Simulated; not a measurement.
# Sm2O6B2, r2SCAN: a self-consistent calculation at fixed positions

Program: an electronic-structure code (development build), plane waves with its own PAW datasets. The cell is a known structure type with other elements put in, at an estimated volume. It was generated, and needn't be a real material.

## Input

Lengths are in Å, energies in eV and positions fractional. Keys for the starting density, mixing and convergence are left out.

```yaml
crystal:
  lattice:
    - [2.52466667, 4.37284714, 0.0]
    - [-2.52466667, 4.37284714, 0.0]
    - [-2.52466667, 1.45761206, 5.55136089]
  atoms:
    - { symbol: Sm, position: [0.0, 0.0, 0.0] }
    - { symbol: Sm, position: [0.5, 0.0, 0.5] }
    - { symbol: O, position: [0.9713, 0.7787, 0.75] }
    - { symbol: O, position: [0.25, 0.2213, 0.75] }
    - { symbol: O, position: [0.5287, 0.5, 0.75] }
    - { symbol: O, position: [0.0287, 0.2213, 0.25] }
    - { symbol: O, position: [0.75, 0.7787, 0.25] }
    - { symbol: O, position: [0.4713, 0.5, 0.25] }
    - { symbol: B, position: [0.25, 0.5, 0.75] }
    - { symbol: B, position: [0.75, 0.5, 0.25] }
kpoints:
  mp_grid: { grid: [4, 5, 3], shift: [0.0, 0.5, 0.5] }
magnetization:
  spin_polarized: false
scf:
  occupations: { method: methfessel_paxton, width: 0.1458 }
  lower_state_search: standard
hamiltonian:
  pseudopotentials: { kind: paw }
  xc: r2scan
basis:
  ecutwfc: 500
```

## Result

- Free energy: -20246.2898 eV per cell, -2024.6290 eV per atom (its zero depends on the PAW datasets)
- Energy extrapolated to zero smearing: -20246.2637 eV per cell
- Valence electrons: 74
- k-points at the start of the run: 31
- Spin: not polarised

Electrons near each atom are the smooth valence density's integral over a sphere (radii in Å: Sm 1.40, O 0.95, B 1.15). The spheres may overlap, only waves up to 11 Å⁻¹ are summed, and the values aren't ionic charges.

| Atom | Electrons |
|---|---|
| Sm 1 | 13.74 |
| Sm 2 | 13.74 |
| O 3 | 5.90 |
| O 4 | 5.90 |
| O 5 | 5.90 |
| O 6 | 5.90 |
| O 7 | 5.90 |
| O 8 | 5.90 |
| B 9 | 4.94 |
| B 10 | 4.94 |

Long-wave Fourier components of the smooth valence density, as the integral over the cell of the density times exp(-iG·r), in electrons:

| h k l | d, Å | Re | Im |
|---|---|---|---|
| 0 1 0 | 3.872 | 11.4 | 0.00 |
| 1 0 -1 | 3.872 | 11.4 | 0.00 |
| 1 1 1 | 3.872 | 11.4 | 0.00 |
| 0 1 2 | 3.015 | 25.5 | 0.00 |
| 1 0 1 | 3.015 | 25.5 | 0.00 |
| 1 1 -1 | 3.015 | 25.5 | 0.00 |
| 0 0 2 | 2.776 | -12.0 | 0.00 |
| 1 -1 -1 | 2.525 | 5.58 | 0.00 |
| 1 2 1 | 2.525 | 5.58 | 0.00 |
| 2 1 0 | 2.525 | 5.58 | 0.00 |
| 1 -1 0 | 2.298 | 17.0 | 0.00 |
| 1 -1 -2 | 2.298 | -17.0 | 0.00 |
| 2 1 1 | 2.298 | -17.0 | 0.00 |
| 1 2 0 | 2.298 | -17.0 | 0.00 |

This state isn't known to be the ground state. Spin polarisation was switched off, and a magnetic state may lie much lower.
